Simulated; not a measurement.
# LaB2, a composed functional with spin-orbit coupling: a self-consistent calculation at fixed positions

Program: an electronic-structure code (development build), plane waves with its own PAW datasets. The cell is a known structure type with other elements put in, at an estimated volume. It was generated, and needn't be a real material.

## Input

Lengths are in Å, energies in eV and positions fractional. Keys for the starting density, mixing and convergence are left out.

```yaml
crystal:
  lattice:
    - [0.0, 2.781179, 2.781179]
    - [2.781179, 0.0, 2.781179]
    - [2.781179, 2.781179, 0.0]
  atoms:
    - { symbol: La, position: [0.0, 0.0, 0.0] }
    - { symbol: B, position: [0.25, 0.25, 0.25] }
    - { symbol: B, position: [0.75, 0.75, 0.75] }
kpoints:
  mp_grid: { grid: [3, 3, 3], shift: [0, 0, 0] }
magnetization:
  noncollinear: true
  spin_orbit: true
scf:
  occupations: { method: fermi_dirac }
hamiltonian:
  pseudopotentials: { kind: paw_fr }
  xc: { exchange: pbesol, correlation: pbesol, exx: { coeff: 0.271 } }
basis:
  ecutwfc: 420
```

## Result

The hybrid ran on the mesh above. Its free energy and density were then corrected to a 6×6×6 mesh, by adding the change that a PBEsol run showed between the two meshes.

- Free energy: -6491.2788 eV per cell, -2163.7596 eV per atom (its zero depends on the PAW datasets)
- Valence electrons: 17
- k-points at the start of the run: 4
- Spin: spinor wavefunctions, with every site's spin moment under 0.01 μB

Electrons near each atom are the smooth valence density's integral over a sphere (radii in Å: La 1.40, B 1.15). The spheres may overlap, only waves up to 11 Å⁻¹ are summed, and the values aren't ionic charges.

| Atom | Electrons |
|---|---|
| La 1 | 8.88 |
| B 2 | 2.64 |
| B 3 | 2.64 |

Long-wave Fourier components of the smooth valence density, as its integral over the cell times exp(-iG·r), in electrons:

| h k l | d, Å | Re | Im |
|---|---|---|---|
| 0 0 1 | 3.211 | 4.51 | 0.00 |
| 0 1 0 | 3.211 | 4.51 | 0.00 |
| 1 0 0 | 3.211 | 4.51 | 0.00 |
| 1 1 1 | 3.211 | 4.51 | 0.00 |
| 0 1 1 | 2.781 | 1.21 | 0.00 |
| 1 0 1 | 2.781 | 1.21 | 0.00 |
| 1 1 0 | 2.781 | 1.21 | 0.00 |
| 0 1 -1 | 1.967 | 2.04 | 0.00 |
| 1 0 -1 | 1.967 | 2.04 | 0.00 |
| 1 1 2 | 1.967 | 2.04 | 0.00 |
| 1 -1 0 | 1.967 | 2.04 | 0.00 |
| 1 2 1 | 1.967 | 2.04 | 0.00 |
| 2 1 1 | 1.967 | 2.04 | 0.00 |
| 0 1 2 | 1.677 | 0.44 | 0.00 |

This state isn't known to be the ground state.
